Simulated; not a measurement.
# Na4B4, a composed functional: a self-consistent calculation at fixed positions

Program: an electronic-structure code (development build), plane waves with its own PAW datasets. The cell is a known structure type with other elements put in, at an estimated volume, with no exact symmetry. It was generated, and needn't be a real material.

## Input

Lengths are in Å, energies in eV and positions fractional. Keys for the starting density, mixing and convergence are left out.

```yaml
crystal:
  lattice:
    - [4.4625067, 0.19607478, 0.00863982]
    - [0.19522021, 4.45560972, -0.03245458]
    - [2.11861899, 0.05730732, 4.93122695]
  atoms:
    - { symbol: Na, position: [0.21013, 0.847418, 0.105189] }
    - { symbol: Na, position: [0.307488, 0.361067, 0.401608] }
    - { symbol: Na, position: [0.816812, 0.142198, 0.90584] }
    - { symbol: Na, position: [0.720385, 0.66843, 0.58974] }
    - { symbol: B, position: [0.19862, 0.841941, 0.608943] }
    - { symbol: B, position: [0.294073, 0.355973, 0.898557] }
    - { symbol: B, position: [0.785625, 0.129038, 0.4092] }
    - { symbol: B, position: [0.716575, 0.645627, 0.11564] }
kpoints:
  mp_grid: { grid: [3, 3, 2], shift: [0, 0, 0] }
magnetization:
  spin_polarized: false
scf:
  occupations: { method: fermi_dirac, width: 0.0892 }
hamiltonian:
  pseudopotentials: { kind: paw }
  xc:
    exchange: pbe
    correlation: pbe
    exx: { coeff: 0.278, omega: 0.148 }
basis:
  ecutwfc: 420
```

## Result

The hybrid ran on the mesh above. Its free energy and density were then corrected to a 5×4×4 mesh, by adding the change that a PBE run showed between the two meshes.

- Free energy: -6554.2060 eV per cell, -819.2758 eV per atom (its zero depends on the PAW datasets)
- Valence electrons: 48
- k-points at the start of the run: 10
- Spin: not polarised

Electrons near each atom are the smooth valence density's integral over a sphere (radii in Å: Na 1.40, B 1.15). The spheres may overlap, only waves up to 11 Å⁻¹ are summed, and the values aren't ionic charges.

| Atom | Electrons |
|---|---|
| Na 1 | 8.84 |
| Na 2 | 8.79 |
| Na 3 | 8.84 |
| Na 4 | 8.82 |
| B 5 | 2.30 |
| B 6 | 2.24 |
| B 7 | 2.28 |
| B 8 | 2.27 |

Long-wave Fourier components of the smooth valence density, as its integral over the cell times exp(-iG·r), in electrons:

| h k l | d, Å | Re | Im |
|---|---|---|---|
| 0 0 1 | 4.927 | -0.47 | -0.74 |
| 0 1 0 | 4.442 | 0.55 | 1.36 |
| 1 0 0 | 4.085 | 0.93 | 0.02 |
| 1 0 1 | 4.025 | -5.86 | 0.66 |
| 0 1 -1 | 3.324 | 9.93 | -1.69 |
| 0 1 1 | 3.275 | 10.5 | -0.14 |
| 1 1 0 | 3.145 | 5.39 | 1.30 |
| 1 1 1 | 3.097 | 16.7 | -2.57 |
| 1 -1 0 | 2.886 | 6.03 | 0.90 |
| 1 -1 1 | 2.880 | -16.6 | 1.28 |
| 1 0 -1 | 2.668 | 16.7 | -1.80 |
| 1 0 2 | 2.618 | 0.11 | 1.06 |
| 0 0 2 | 2.463 | 9.28 | -0.13 |
| 1 1 -1 | 2.355 | 11.0 | -0.74 |

This state isn't known to be the ground state.
